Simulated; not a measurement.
# Rh3Sc, r2SCAN: a self-consistent calculation at fixed positions

Program: an electronic-structure code (development build), plane waves with its own PAW datasets. The cell matches entry 2310176 of the Crystallography Open Database, at 0.980 times its volume per atom.

## Input

Lengths are in Å, energies in eV and positions fractional. Keys for the starting density, mixing and convergence are left out.

```yaml
crystal:
  lattice:
    - [3.87379397, 0.0, 0.0]
    - [0.0, 3.87379397, 0.0]
    - [0.0, 0.0, 3.87379397]
  atoms:
    - { symbol: Rh, position: [0.0, 0.5, 0.5] }
    - { symbol: Rh, position: [0.5, 0.0, 0.5] }
    - { symbol: Rh, position: [0.5, 0.5, 0.0] }
    - { symbol: Sc, position: [0.0, 0.0, 0.0] }
kpoints:
  mp_grid: { grid: [5, 5, 5], shift: [0.5, 0.5, 0.5] }
magnetization:
  spin_polarized: false
scf:
  occupations: { method: fermi_dirac }
  lower_state_search: "off"
hamiltonian:
  pseudopotentials: { kind: paw }
  xc: r2scan
basis:
  ecutwfc: 500
```

## Result

- Free energy: -21389.0814 eV per cell, -5347.2703 eV per atom (its zero depends on the PAW datasets)
- Energy extrapolated to zero smearing: -21389.0319 eV per cell
- Valence electrons: 62
- k-points at the start of the run: 10
- Spin: not polarised

Electrons near each atom are the smooth valence density's integral over a sphere (radii in Å: Rh 1.40, Sc 1.40). The spheres may overlap, only waves up to 11 Å⁻¹ are summed, and the values aren't ionic charges.

| Atom | Electrons |
|---|---|
| Rh 1 | 16.44 |
| Rh 2 | 16.44 |
| Rh 3 | 16.44 |
| Sc 4 | 9.91 |

Long-wave Fourier components of the smooth valence density, as its integral over the cell times exp(-iG·r), in electrons:

| h k l | d, Å | Re | Im |
|---|---|---|---|
| 0 0 1 | 3.874 | -5.11 | 0.00 |
| 0 1 0 | 3.874 | -5.11 | 0.00 |
| 1 0 0 | 3.874 | -5.11 | 0.00 |
| 0 1 1 | 2.739 | -4.06 | 0.00 |
| 0 1 -1 | 2.739 | -4.06 | 0.00 |
| 1 0 1 | 2.739 | -4.06 | 0.00 |
| 1 0 -1 | 2.739 | -4.06 | 0.00 |
| 1 1 0 | 2.739 | -4.06 | 0.00 |
| 1 -1 0 | 2.739 | -4.06 | 0.00 |
| 1 1 1 | 2.236 | 28.1 | 0.00 |
| 1 1 -1 | 2.236 | 28.1 | 0.00 |
| 1 -1 1 | 2.236 | 28.1 | 0.00 |
| 1 -1 -1 | 2.236 | 28.1 | 0.00 |
| 0 0 2 | 1.937 | 22.9 | 0.00 |

This state isn't known to be the ground state.
